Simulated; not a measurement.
# Al2Se2O4Cl6, r2SCAN: a self-consistent calculation at fixed positions

Program: an electronic-structure code (development build), plane waves with its own PAW datasets. The cell is a known structure type with other elements put in, at an estimated volume. It was generated, and needn't be a real material.

## Input

Lengths are in Å, energies in eV and positions fractional. Keys for the starting density, mixing and convergence are left out.

```yaml
crystal:
  lattice:
    - [6.351736, 0.0, 0.0]
    - [-2.487811, 7.123593, 0.0]
    - [-2.294169, -1.423875, 7.554788]
  atoms:
    - { symbol: Al, position: [0.29391, 0.80173, 0.15625] }
    - { symbol: Al, position: [0.70609, 0.19827, 0.84375] }
    - { symbol: Se, position: [0.38633, 0.75372, 0.77283] }
    - { symbol: Se, position: [0.61367, 0.24628, 0.22717] }
    - { symbol: O, position: [0.382, 0.7677, 0.9637] }
    - { symbol: O, position: [0.618, 0.2323, 0.0363] }
    - { symbol: O, position: [0.5814, 0.9379, 0.7692] }
    - { symbol: O, position: [0.4186, 0.0621, 0.2308] }
    - { symbol: Cl, position: [0.46215, 0.67201, 0.35508] }
    - { symbol: Cl, position: [0.53785, 0.32799, 0.64492] }
    - { symbol: Cl, position: [0.91884, 0.71687, 0.08914] }
    - { symbol: Cl, position: [0.08116, 0.28313, 0.91086] }
    - { symbol: Cl, position: [0.07711, 0.79712, 0.63785] }
    - { symbol: Cl, position: [0.92289, 0.20288, 0.36215] }
kpoints:
  mp_grid: { grid: [3, 3, 3], shift: [0.0, 0.0, 0.5] }
magnetization:
  spin_polarized: false
scf:
  occupations: { method: gaussian, width: 0.0114 }
  lower_state_search: "off"
hamiltonian:
  pseudopotentials: { kind: paw }
  xc: r2scan
basis:
  ecutwfc: 500
```

## Result

- Free energy: -20820.2431 eV per cell, -1487.1602 eV per atom (its zero depends on the PAW datasets)
- Energy extrapolated to zero smearing: -20820.2431 eV per cell
- Valence electrons: 104
- k-points at the start of the run: 14
- Spin: not polarised

Electrons near each atom are the smooth valence density's integral over a sphere (radii in Å: Al 1.40, Se 1.40, O 0.95, Cl 1.28). The spheres may overlap, only waves up to 11 Å⁻¹ are summed, and the values aren't ionic charges.

| Atom | Electrons |
|---|---|
| Al 1 | 3.09 |
| Al 2 | 3.09 |
| Se 3 | 17.70 |
| Se 4 | 17.70 |
| O 5 | 6.09 |
| O 6 | 6.09 |
| O 7 | 6.07 |
| O 8 | 6.07 |
| Cl 9 | 6.27 |
| Cl 10 | 6.27 |
| Cl 11 | 6.27 |
| Cl 12 | 6.27 |
| Cl 13 | 6.30 |
| Cl 14 | 6.30 |

Long-wave Fourier components of the smooth valence density, as its integral over the cell times exp(-iG·r), in electrons:

| h k l | d, Å | Re | Im |
|---|---|---|---|
| 0 0 1 | 7.555 | 13.9 | 0.00 |
| 0 1 0 | 7.000 | 8.91 | 0.00 |
| 0 1 -1 | 5.687 | 27.8 | 0.00 |
| 1 0 0 | 5.662 | -30.5 | 0.00 |
| 1 -1 0 | 5.498 | -32.6 | 0.00 |
| 1 0 -1 | 5.479 | -19.9 | 0.00 |
| 1 -1 -1 | 4.867 | 8.33 | 0.00 |
| 0 1 1 | 4.718 | -22.7 | 0.00 |
| 1 -1 1 | 4.117 | -27.7 | 0.00 |
| 1 0 1 | 3.949 | 11.1 | 0.00 |
| 1 1 -1 | 3.915 | -17.1 | 0.00 |
| 0 0 2 | 3.777 | -24.3 | 0.00 |
| 1 1 0 | 3.777 | 19.1 | 0.00 |
| 1 0 -2 | 3.767 | 17.2 | 0.00 |

This state isn't known to be the ground state.
